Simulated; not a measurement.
# Mn2S4Cs4, r2SCAN: a self-consistent calculation at fixed positions

Program: an electronic-structure code (development build), plane waves with its own PAW datasets. The cell is a known structure type with other elements put in, at an estimated volume. It was generated, and needn't be a real material.

## Input

Lengths are in Å, energies in eV and positions fractional. Keys for the starting density, mixing and convergence are left out.

```yaml
crystal:
  lattice:
    - [0.0, 0.0, 6.57705]
    - [7.467569, 0.0, 0.0]
    - [3.733785, 7.04691, -3.288525]
  atoms:
    - { symbol: Mn, position: [0.25, 0.0, 0.0] }
    - { symbol: Mn, position: [0.75, 0.0, 0.0] }
    - { symbol: S, position: [0.90209, 0.27841, 0.80418] }
    - { symbol: S, position: [0.09791, 0.72159, 0.19582] }
    - { symbol: S, position: [0.59791, 0.08259, 0.19582] }
    - { symbol: S, position: [0.40209, 0.91741, 0.80418] }
    - { symbol: Cs, position: [0.14886, 0.19093, 0.29772] }
    - { symbol: Cs, position: [0.85114, 0.80907, 0.70228] }
    - { symbol: Cs, position: [0.35114, 0.48865, 0.70228] }
    - { symbol: Cs, position: [0.64886, 0.51135, 0.29772] }
kpoints:
  mp_grid: { grid: [3, 3, 3], shift: [0.0, 0.0, 0.5] }
magnetization:
  spin_polarized: false
scf:
  occupations: { method: fermi_dirac }
  lower_state_search: "off"
hamiltonian:
  pseudopotentials: { kind: paw }
  xc: r2scan
basis:
  ecutwfc: 500
```

## Result

- Free energy: -34180.1179 eV per cell, -3418.0118 eV per atom (its zero depends on the PAW datasets)
- Energy extrapolated to zero smearing: -34179.8891 eV per cell
- Valence electrons: 90
- k-points at the start of the run: 8
- Spin: not polarised

Electrons near each atom are the smooth valence density's integral over a sphere (radii in Å: Mn 1.40, S 1.32, Cs 1.40). The spheres may overlap, only waves up to 11 Å⁻¹ are summed, and the values aren't ionic charges.

| Atom | Electrons |
|---|---|
| Mn 1 | 14.07 |
| Mn 2 | 14.07 |
| S 3 | 5.25 |
| S 4 | 5.25 |
| S 5 | 5.25 |
| S 6 | 5.25 |
| Cs 7 | 6.69 |
| Cs 8 | 6.69 |
| Cs 9 | 6.69 |
| Cs 10 | 6.69 |

Long-wave Fourier components of the smooth valence density, as its integral over the cell times exp(-iG·r), in electrons:

| h k l | d, Å | Re | Im |
|---|---|---|---|
| 0 0 1 | 7.047 | 26.5 | 0.00 |
| 0 1 0 | 6.599 | 25.9 | 0.00 |
| 0 1 1 | 6.599 | 25.9 | 0.00 |
| 1 1 1 | 4.043 | -1.60 | 0.00 |
| 1 -1 0 | 4.043 | 1.60 | 0.00 |
| 1 -1 -2 | 4.043 | -1.60 | 0.00 |
| 1 1 -1 | 4.043 | 1.60 | 0.00 |
| 0 1 2 | 3.977 | 31.1 | 0.00 |
| 0 1 -1 | 3.977 | 31.1 | 0.00 |
| 0 2 1 | 3.734 | 6.38 | 0.00 |
| 0 0 2 | 3.523 | -1.14 | 0.00 |
| 0 2 0 | 3.299 | 20.8 | 0.00 |
| 0 2 2 | 3.299 | 20.8 | 0.00 |
| 2 0 -1 | 3.288 | 4.72 | 0.00 |

This state isn't known to be the ground state.
